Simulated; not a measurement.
# Zr4Se6Te2, a composed functional: a self-consistent calculation at fixed positions

Program: an electronic-structure code (development build), plane waves with its own PAW datasets. The cell is a known structure type with other elements put in, at an estimated volume. It was generated, and needn't be a real material.

## Input

Lengths are in Å, energies in eV and positions fractional. Keys for the starting density, mixing and convergence are left out.

```yaml
crystal:
  lattice:
    - [3.447251, 5.878571, 0.0]
    - [3.447251, -5.878571, 0.0]
    - [3.235222, 0.0, -7.118799]
  atoms:
    - { symbol: Zr, position: [0.4844, 0.9346, 0.8692] }
    - { symbol: Zr, position: [0.9346, 0.4844, 0.3692] }
    - { symbol: Se, position: [0.8171, 0.0569, 0.5557] }
    - { symbol: Se, position: [0.0569, 0.8171, 0.0557] }
    - { symbol: Zr, position: [0.1506, 0.276, 0.906] }
    - { symbol: Zr, position: [0.276, 0.1506, 0.406] }
    - { symbol: Te, position: [0.6013, 0.7987, 0.4] }
    - { symbol: Te, position: [0.7987, 0.6013, 0.9] }
    - { symbol: Se, position: [0.7449, 0.2205, 0.0309] }
    - { symbol: Se, position: [0.2205, 0.7449, 0.5309] }
    - { symbol: Se, position: [0.5036, 0.4138, 0.5972] }
    - { symbol: Se, position: [0.4138, 0.5036, 0.0972] }
kpoints:
  mp_grid: { grid: [3, 3, 3], shift: [0.0, 0.0, 0.5] }
magnetization:
  spin_polarized: false
scf:
  occupations: { method: gaussian, width: 0.0516 }
  lower_state_search: "off"
hamiltonian:
  pseudopotentials: { kind: paw }
  xc: { exchange: r2scan, correlation: pbesol }
basis:
  ecutwfc: 500
```

## Result

- Free energy: -63721.3504 eV per cell, -5310.1125 eV per atom (its zero depends on the PAW datasets)
- Energy extrapolated to zero smearing: -63721.3423 eV per cell
- Valence electrons: 176
- k-points at the start of the run: 10
- Spin: not polarised

Electrons near each atom are the smooth valence density's integral over a sphere (radii in Å: Zr 1.40, Se 1.40, Te 1.40). The spheres may overlap, only waves up to 11 Å⁻¹ are summed, and the values aren't ionic charges.

| Atom | Electrons |
|---|---|
| Zr 1 | 10.00 |
| Zr 2 | 10.00 |
| Se 3 | 15.42 |
| Se 4 | 15.42 |
| Zr 5 | 10.01 |
| Zr 6 | 10.01 |
| Te 7 | 14.37 |
| Te 8 | 14.37 |
| Se 9 | 15.38 |
| Se 10 | 15.38 |
| Se 11 | 15.37 |
| Se 12 | 15.37 |

Long-wave Fourier components of the smooth valence density, as its integral over the cell times exp(-iG·r), in electrons:

| h k l | d, Å | Re | Im |
|---|---|---|---|
| 1 -1 0 | 5.879 | 1.87 | 0.00 |
| 0 1 0 | 5.537 | -8.48 | 7.78 |
| 1 0 0 | 5.537 | -8.48 | 7.78 |
| 0 1 1 | 5.437 | -5.64 | -2.81 |
| 1 0 1 | 5.437 | 5.64 | 2.81 |
| 1 -1 -1 | 4.533 | -3.09 | -14.5 |
| 1 -1 1 | 4.533 | 3.09 | -14.5 |
| 0 1 -1 | 3.756 | -14.6 | -8.44 |
| 1 0 -1 | 3.756 | 14.6 | 8.44 |
| 0 1 2 | 3.663 | -1.22 | 10.3 |
| 1 0 2 | 3.663 | -1.22 | 10.3 |
| 0 0 2 | 3.559 | 59.9 | 0.04 |
| 2 -1 0 | 3.324 | -29.4 | -26.4 |
| 1 -2 0 | 3.324 | -29.4 | 26.4 |

This state isn't known to be the ground state.
